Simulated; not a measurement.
# C2H2, r2SCAN: a self-consistent calculation at fixed positions

Program: an electronic-structure code (development build), plane waves with its own PAW datasets. The cell is a known structure type with other elements put in, then strained and with its atoms displaced. It was generated, and needn't be a real material.

## Input

Lengths are in Å, energies in eV and positions fractional. Keys for the starting density, mixing and convergence are left out.

```yaml
crystal:
  lattice:
    - [1.34222, 2.298802, -0.010375]
    - [-1.3142, 2.282624, 0.008058]
    - [-0.0294, -0.002134, 4.206234]
  atoms:
    - { symbol: C, position: [0.283945, 0.358937, 0.012022] }
    - { symbol: C, position: [0.702722, 0.663256, 0.501583] }
    - { symbol: H, position: [0.338321, 0.333906, 0.363226] }
    - { symbol: H, position: [0.668799, 0.666284, 0.883303] }
kpoints:
  mp_grid: { grid: [8, 8, 4], shift: [0.0, 0.5, 0.5] }
magnetization:
  spin_polarized: false
scf:
  occupations: { method: fermi_dirac }
  lower_state_search: "off"
hamiltonian:
  pseudopotentials: { kind: paw }
  xc: r2scan
basis:
  ecutwfc: 500
```

## Result

- Free energy: -524.2651 eV per cell, -131.0663 eV per atom (its zero depends on the PAW datasets)
- Energy extrapolated to zero smearing: -524.2421 eV per cell
- Valence electrons: 10
- k-points at the start of the run: 128
- Spin: not polarised

Electrons near each atom are the smooth valence density's integral over a sphere (radii in Å: C 1.06, H 0.66). The spheres may overlap, only waves up to 11 Å⁻¹ are summed, and the values aren't ionic charges.

| Atom | Electrons |
|---|---|
| C 1 | 3.28 |
| C 2 | 3.22 |
| H 3 | 0.64 |
| H 4 | 0.61 |

Long-wave Fourier components of the smooth valence density, as the integral over the cell of the density times exp(-iG·r), in electrons:

| h k l | d, Å | Re | Im |
|---|---|---|---|
| 0 0 1 | 4.206 | 0.07 | -0.25 |
| 1 0 0 | 2.310 | -1.17 | -0.03 |
| 1 1 0 | 2.291 | -2.28 | 0.08 |
| 0 1 0 | 2.286 | -2.08 | 0.09 |
| 0 0 2 | 2.103 | 2.37 | 0.58 |
| 1 0 -1 | 2.036 | 0.63 | -1.75 |
| 0 1 1 | 2.018 | -0.68 | -1.27 |
| 1 0 1 | 2.014 | -0.46 | -1.59 |
| 1 1 -1 | 2.012 | -0.51 | 1.16 |
| 1 1 1 | 2.011 | 0.53 | 1.27 |
| 0 1 -1 | 1.999 | 0.36 | -1.36 |
| 1 0 -2 | 1.565 | -0.19 | 0.23 |
| 0 1 2 | 1.557 | -0.57 | -0.08 |
| 1 1 -2 | 1.550 | -0.63 | 0.13 |

This state isn't known to be the ground state.
